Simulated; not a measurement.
# O4Cl2Cd2Bi2, a composed functional: a self-consistent calculation at fixed positions

Program: an electronic-structure code (development build), plane waves with its own PAW datasets. The cell is strained, with displaced atoms. It was generated, and needn't be a real material.

## Input

Lengths are in Å, energies in eV and positions fractional. Keys for the starting density, mixing and convergence are left out.

```yaml
crystal:
  lattice:
    - [7.549437, 0.051522, 0.201591]
    - [0.028109, 4.142369, 0.011206]
    - [-1.0472, 0.007848, 5.786126]
  atoms:
    - { symbol: O, position: [0.862558, 0.246268, 0.498801] }
    - { symbol: O, position: [0.142302, 0.771105, 0.488371] }
    - { symbol: O, position: [0.405939, 0.234834, 0.58361] }
    - { symbol: O, position: [0.633182, 0.787226, 0.435342] }
    - { symbol: Cl, position: [0.837499, 0.746629, 0.063342] }
    - { symbol: Cl, position: [0.195076, 0.233649, 0.936267] }
    - { symbol: Cd, position: [0.885978, 0.743659, 0.622112] }
    - { symbol: Cd, position: [0.083236, 0.298788, 0.366812] }
    - { symbol: Bi, position: [0.557341, 0.280099, 0.25907] }
    - { symbol: Bi, position: [0.410091, 0.81452, 0.687056] }
kpoints:
  mp_grid: { grid: [2, 3, 2], shift: [0, 0, 0] }
magnetization:
  spin_polarized: false
scf:
  occupations: { method: fermi_dirac }
hamiltonian:
  pseudopotentials: { kind: paw }
  xc:
    exchange: pbe
    correlation: pbe
    exx: { coeff: 0.403, omega: 0.338 }
basis:
  ecutwfc: 420
```

## Result

The hybrid ran on the mesh above. Its free energy and density were then corrected to a 3×4×3 mesh, by adding the change that a PBE run showed between the two meshes.

- Free energy: -45752.8968 eV per cell, -4575.2897 eV per atom (its zero depends on the PAW datasets)
- Valence electrons: 108
- k-points at the start of the run: 8
- Spin: not polarised

Electrons near each atom are the smooth valence density's integral over a sphere (radii in Å: O 0.95, Cl 1.28, Cd 1.40, Bi 1.40). The spheres may overlap, only waves up to 11 Å⁻¹ are summed, and the values aren't ionic charges.

| Atom | Electrons |
|---|---|
| O 1 | 5.73 |
| O 2 | 5.72 |
| O 3 | 5.86 |
| O 4 | 5.69 |
| Cl 5 | 6.23 |
| Cl 6 | 6.24 |
| Cd 7 | 18.88 |
| Cd 8 | 18.92 |
| Bi 9 | 12.46 |
| Bi 10 | 13.08 |

Long-wave Fourier components of the smooth valence density, as its integral over the cell times exp(-iG·r), in electrons:

| h k l | d, Å | Re | Im |
|---|---|---|---|
| 1 0 0 | 7.464 | 10.9 | 0.96 |
| 0 0 1 | 5.812 | -40.4 | -1.50 |
| 1 0 -1 | 4.966 | -12.4 | 0.17 |
| 1 0 1 | 4.282 | -8.07 | -3.58 |
| 0 1 0 | 4.142 | -0.43 | 0.02 |
| 2 0 0 | 3.732 | 14.7 | 5.15 |
| 1 1 0 | 3.644 | -22.2 | 0.70 |
| 1 -1 0 | 3.600 | 9.43 | -2.74 |
| 2 0 -1 | 3.382 | 22.4 | 3.19 |
| 0 1 1 | 3.381 | -28.3 | 3.73 |
| 0 1 -1 | 3.365 | 28.6 | -11.2 |
| 1 1 -1 | 3.189 | 6.11 | 3.72 |
| 1 -1 -1 | 3.172 | -4.12 | -2.90 |
| 1 1 1 | 2.995 | 4.64 | -0.78 |

This state isn't known to be the ground state.
